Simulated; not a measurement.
# W, r2SCAN: a self-consistent calculation at fixed positions

Program: an electronic-structure code (development build), plane waves with its own PAW datasets. The cell matches entry 9006515 of the Crystallography Open Database, at 0.964 times its volume per atom.

## Input

Lengths are in Å, energies in eV and positions fractional. Keys for the starting density, mixing and convergence are left out.

```yaml
crystal:
  lattice:
    - [-1.58676724, 1.58676724, 1.58676724]
    - [1.58676724, -1.58676724, 1.58676724]
    - [1.58676724, 1.58676724, -1.58676724]
  atoms:
    - { symbol: W, position: [0.0, 0.0, 0.0] }
kpoints:
  mp_grid: { grid: [8, 8, 8], shift: [0.5, 0.5, 0.5] }
magnetization:
  spin_polarized: false
scf:
  occupations: { method: fermi_dirac }
  lower_state_search: "off"
hamiltonian:
  pseudopotentials: { kind: paw }
  xc: r2scan
basis:
  ecutwfc: 500
```

## Result

- Free energy: -10397.3022 eV per cell, -10397.3022 eV per atom (its zero depends on the PAW datasets)
- Energy extrapolated to zero smearing: -10397.2924 eV per cell
- Valence electrons: 14
- k-points at the start of the run: 26
- Spin: not polarised

Electrons near each atom are the smooth valence density's integral over a sphere (radii in Å: W 1.40). The spheres may overlap, only waves up to 11 Å⁻¹ are summed, and the values aren't ionic charges.

| Atom | Electrons |
|---|---|
| W 1 | 12.64 |

Long-wave Fourier components of the smooth valence density, as its integral over the cell times exp(-iG·r), in electrons:

| h k l | d, Å | Re | Im |
|---|---|---|---|
| 0 0 1 | 2.244 | 4.80 | 0.00 |
| 0 1 0 | 2.244 | 4.80 | 0.00 |
| 0 1 -1 | 2.244 | 4.80 | 0.00 |
| 1 0 0 | 2.244 | 4.80 | 0.00 |
| 1 0 -1 | 2.244 | 4.80 | 0.00 |
| 1 -1 0 | 2.244 | 4.80 | 0.00 |
| 1 1 -1 | 1.587 | 2.15 | 0.00 |
| 1 -1 1 | 1.587 | 2.15 | 0.00 |
| 1 -1 -1 | 1.587 | 2.15 | 0.00 |
| 0 1 1 | 1.296 | 1.03 | 0.00 |
| 0 1 -2 | 1.296 | 1.03 | 0.00 |
| 0 2 -1 | 1.296 | 1.03 | 0.00 |
| 1 0 1 | 1.296 | 1.03 | 0.00 |
| 1 0 -2 | 1.296 | 1.03 | 0.00 |

This state isn't known to be the ground state.
